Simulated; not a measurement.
# Te6Cr2Ge2, PBE: a self-consistent calculation at fixed positions

Program: an electronic-structure code (development build), plane waves with its own PAW datasets. The cell matches entry 1543733 of the Crystallography Open Database, at 1.041 times its volume per atom.

## Input

Lengths are in Å, energies in eV and positions fractional. Keys for the starting density, mixing and convergence are left out.

```yaml
crystal:
  lattice:
    - [6.899991, 0.0, 0.0]
    - [-3.449996, 5.975571, 0.0]
    - [-3.449996, 1.991857, 6.905696]
  atoms:
    - { symbol: Te, position: [0.9112, 0.7188, 0.7446] }
    - { symbol: Te, position: [0.2812, 0.4478, 0.7446] }
    - { symbol: Te, position: [0.5522, 0.0888, 0.7446] }
    - { symbol: Te, position: [0.0888, 0.2812, 0.2554] }
    - { symbol: Te, position: [0.7188, 0.5522, 0.2554] }
    - { symbol: Te, position: [0.4478, 0.9112, 0.2554] }
    - { symbol: Cr, position: [0.3302, 0.6698, 0.9906] }
    - { symbol: Cr, position: [0.6698, 0.3302, 0.0094] }
    - { symbol: Ge, position: [0.059, 0.941, 0.177] }
    - { symbol: Ge, position: [0.941, 0.059, 0.823] }
kpoints:
  mp_grid: { grid: [3, 3, 3], shift: [0.0, 0.0, 0.0] }
magnetization:
  spin_polarized: false
scf:
  occupations: { method: fermi_dirac }
  lower_state_search: "off"
hamiltonian:
  pseudopotentials: { kind: paw }
  xc: pbe
basis:
  ecutwfc: 420
```

## Result

- Free energy: -57223.8644 eV per cell, -5722.3864 eV per atom (its zero depends on the PAW datasets)
- Energy extrapolated to zero smearing: -57223.6044 eV per cell
- Valence electrons: 152
- k-points at the start of the run: 6
- Spin: not polarised

Electrons near each atom are the smooth valence density's integral over a sphere (radii in Å: Te 1.40, Cr 1.40, Ge 1.40). The spheres may overlap, only waves up to 11 Å⁻¹ are summed, and the values aren't ionic charges.

| Atom | Electrons |
|---|---|
| Te 1 | 14.10 |
| Te 2 | 14.10 |
| Te 3 | 14.10 |
| Te 4 | 14.10 |
| Te 5 | 14.10 |
| Te 6 | 14.10 |
| Cr 7 | 13.03 |
| Cr 8 | 13.03 |
| Ge 9 | 13.08 |
| Ge 10 | 13.08 |

Long-wave Fourier components of the smooth valence density, as its integral over the cell times exp(-iG·r), in electrons:

| h k l | d, Å | Re | Im |
|---|---|---|---|
| 0 0 1 | 6.906 | 34.0 | 0.00 |
| 0 1 0 | 5.742 | 3.19 | 0.00 |
| 1 0 0 | 5.742 | 3.19 | 0.00 |
| 1 -1 -1 | 5.742 | 3.19 | 0.00 |
| 0 1 1 | 5.176 | 1.86 | 0.00 |
| 1 0 -1 | 5.176 | 1.86 | 0.00 |
| 1 -1 0 | 5.176 | 1.86 | 0.00 |
| 0 1 -1 | 3.914 | -4.13 | 0.00 |
| 1 0 1 | 3.914 | -4.13 | 0.00 |
| 1 -1 -2 | 3.914 | -4.13 | 0.00 |
| 0 0 2 | 3.453 | -54.9 | 0.00 |
| 1 1 0 | 3.450 | 10.7 | 0.00 |
| 2 -1 -1 | 3.450 | 10.7 | 0.00 |
| 1 -2 -1 | 3.450 | 10.7 | 0.00 |

This state isn't known to be the ground state.
